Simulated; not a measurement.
# Zn2Ga2Dy2, PBE: a self-consistent calculation at fixed positions

Program: an electronic-structure code (development build), plane waves with its own PAW datasets. The cell is a known structure type with other elements put in, then strained and with its atoms displaced. It was generated, and needn't be a real material.

## Input

Lengths are in Å, energies in eV and positions fractional. Keys for the starting density, mixing and convergence are left out.

```yaml
crystal:
  lattice:
    - [4.323962, -0.00883, -0.029172]
    - [-2.169628, 3.710132, -0.006848]
    - [-0.045748, -0.038813, 6.884848]
  atoms:
    - { symbol: Zn, position: [0.572814, 0.278498, 0.335207] }
    - { symbol: Zn, position: [0.323593, 0.714688, 0.78538] }
    - { symbol: Ga, position: [0.705873, 0.312154, 0.737164] }
    - { symbol: Ga, position: [0.337479, 0.662202, 0.182365] }
    - { symbol: Dy, position: [0.027928, 0.001817, 0.017561] }
    - { symbol: Dy, position: [0.943583, 0.947922, 0.489976] }
kpoints:
  mp_grid: { grid: [5, 5, 3], shift: [0.0, 0.0, 0.0] }
magnetization:
  spin_polarized: false
scf:
  occupations: { method: fermi_dirac }
  lower_state_search: "off"
hamiltonian:
  pseudopotentials: { kind: paw }
  xc: pbe
basis:
  ecutwfc: 420
```

## Result

- Free energy: -35408.9532 eV per cell, -5901.4922 eV per atom (its zero depends on the PAW datasets)
- Energy extrapolated to zero smearing: -35408.2203 eV per cell
- Valence electrons: 90
- k-points at the start of the run: 38
- Spin: not polarised

Electrons near each atom are the smooth valence density's integral over a sphere (radii in Å: Zn 1.40, Ga 1.40, Dy 1.40). The spheres may overlap, only waves up to 11 Å⁻¹ are summed, and the values aren't ionic charges.

| Atom | Electrons |
|---|---|
| Zn 1 | 11.58 |
| Zn 2 | 11.61 |
| Ga 3 | 12.32 |
| Ga 4 | 12.32 |
| Dy 5 | 18.11 |
| Dy 6 | 18.07 |

Long-wave Fourier components of the smooth valence density, as its integral over the cell times exp(-iG·r), in electrons:

| h k l | d, Å | Re | Im |
|---|---|---|---|
| 0 0 1 | 6.884 | 0.70 | -0.81 |
| 1 -1 0 | 3.741 | 6.39 | -2.34 |
| 1 0 0 | 3.728 | 7.20 | -0.66 |
| 0 1 0 | 3.705 | 15.3 | 3.67 |
| 0 0 2 | 3.442 | -1.36 | 1.63 |
| 1 0 -1 | 3.302 | 7.44 | -17.6 |
| 1 -1 -1 | 3.295 | -2.34 | 17.6 |
| 1 -1 1 | 3.279 | -1.04 | -3.39 |
| 0 1 -1 | 3.279 | -1.27 | 7.88 |
| 1 0 1 | 3.254 | -3.56 | -12.2 |
| 0 1 1 | 3.247 | -0.20 | 4.10 |
| 1 0 -2 | 2.551 | 37.4 | 8.26 |
| 1 -1 -2 | 2.541 | 28.2 | -0.59 |
| 0 1 -2 | 2.536 | 22.3 | 2.41 |

This state isn't known to be the ground state.
